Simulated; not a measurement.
# V2Cl4, PBE: a self-consistent calculation at fixed positions

Program: an electronic-structure code (development build), plane waves with its own PAW datasets. The cell matches entry 1528165 of the Crystallography Open Database, at 0.982 times its volume per atom.

## Input

Lengths are in Å, energies in eV and positions fractional. Keys for the starting density, mixing and convergence are left out.

```yaml
crystal:
  lattice:
    - [1.78895531, 3.09856005, 0.0]
    - [5.36686593, -3.09856005, 0.0]
    - [0.0, 0.0, 5.79422748]
  atoms:
    - { symbol: V, position: [0.0, 0.0, 0.0], spin: 2, spin_axis: [0.0, 0.0, 1.0] }
    - { symbol: V, position: [0.5, 0.5, 0.0], spin: -2, spin_axis: [0.0, 0.0, 1.0] }
    - { symbol: Cl, position: [0.0, 0.3333, 0.25] }
    - { symbol: Cl, position: [0.5, 0.8333, 0.25] }
    - { symbol: Cl, position: [0.0, 0.6667, 0.75] }
    - { symbol: Cl, position: [0.5, 0.1667, 0.75] }
kpoints:
  mp_grid: { grid: [5, 3, 3], shift: [0.5, 0.0, 0.0] }
magnetization:
  noncollinear: true
  spin_orbit: false
scf:
  occupations: { method: fermi_dirac }
hamiltonian:
  pseudopotentials: { kind: paw }
  xc: pbe
basis:
  ecutwfc: 420
```

## Result

- Free energy: -10149.7385 eV per cell, -1691.6231 eV per atom (its zero depends on the PAW datasets)
- Energy extrapolated to zero smearing: -10149.7374 eV per cell
- Valence electrons: 54
- k-points at the start of the run: 15
- Spin: spinor wavefunctions
- Total spin moment of the cell: about (0.0, 0.0, 0.0) μB

Electrons near each atom are the smooth valence density's integral over a sphere (radii in Å: V 1.40, Cl 1.28). The spheres may overlap, only waves up to 11 Å⁻¹ are summed, and the values aren't ionic charges. The spin moments are the program's own, under a smooth weight round each atom that overlaps its neighbours', so an atom can show some of a neighbour's spin and they needn't add up to the total.

| Atom | Electrons | Spin moment (x, y, z), μB |
|---|---|---|
| V 1 | 11.93 | 0.00, 0.00, 2.30 |
| V 2 | 11.93 | 0.00, 0.00, -2.30 |
| Cl 3 | 6.25 | 0.00, 0.00, -0.02 |
| Cl 4 | 6.25 | 0.00, 0.00, 0.02 |
| Cl 5 | 6.25 | 0.00, 0.00, -0.02 |
| Cl 6 | 6.25 | 0.00, 0.00, 0.02 |

Long-wave Fourier components of the smooth valence density, as its integral over the cell times exp(-iG·r), in electrons:

| h k l | d, Å | Re | Im |
|---|---|---|---|
| 0 0 1 | 5.794 | 22.4 | 0.00 |
| 0 2 0 | 3.099 | 9.77 | 0.00 |
| 1 1 0 | 3.099 | 9.76 | 0.00 |
| 1 -1 0 | 3.099 | 9.76 | 0.00 |
| 0 0 2 | 2.897 | 3.09 | 0.00 |
| 0 2 1 | 2.732 | 26.0 | 0.00 |
| 0 2 -1 | 2.732 | 5.11 | 0.00 |
| 1 1 1 | 2.732 | 5.08 | 0.00 |
| 1 1 -1 | 2.732 | 26.0 | 0.00 |
| 1 -1 1 | 2.732 | 26.0 | 0.00 |
| 1 -1 -1 | 2.732 | 5.08 | 0.00 |
| 0 2 2 | 2.116 | 15.8 | 0.00 |
| 0 2 -2 | 2.116 | 15.6 | 0.00 |
| 1 1 2 | 2.116 | 15.6 | 0.00 |

This state isn't known to be the ground state.
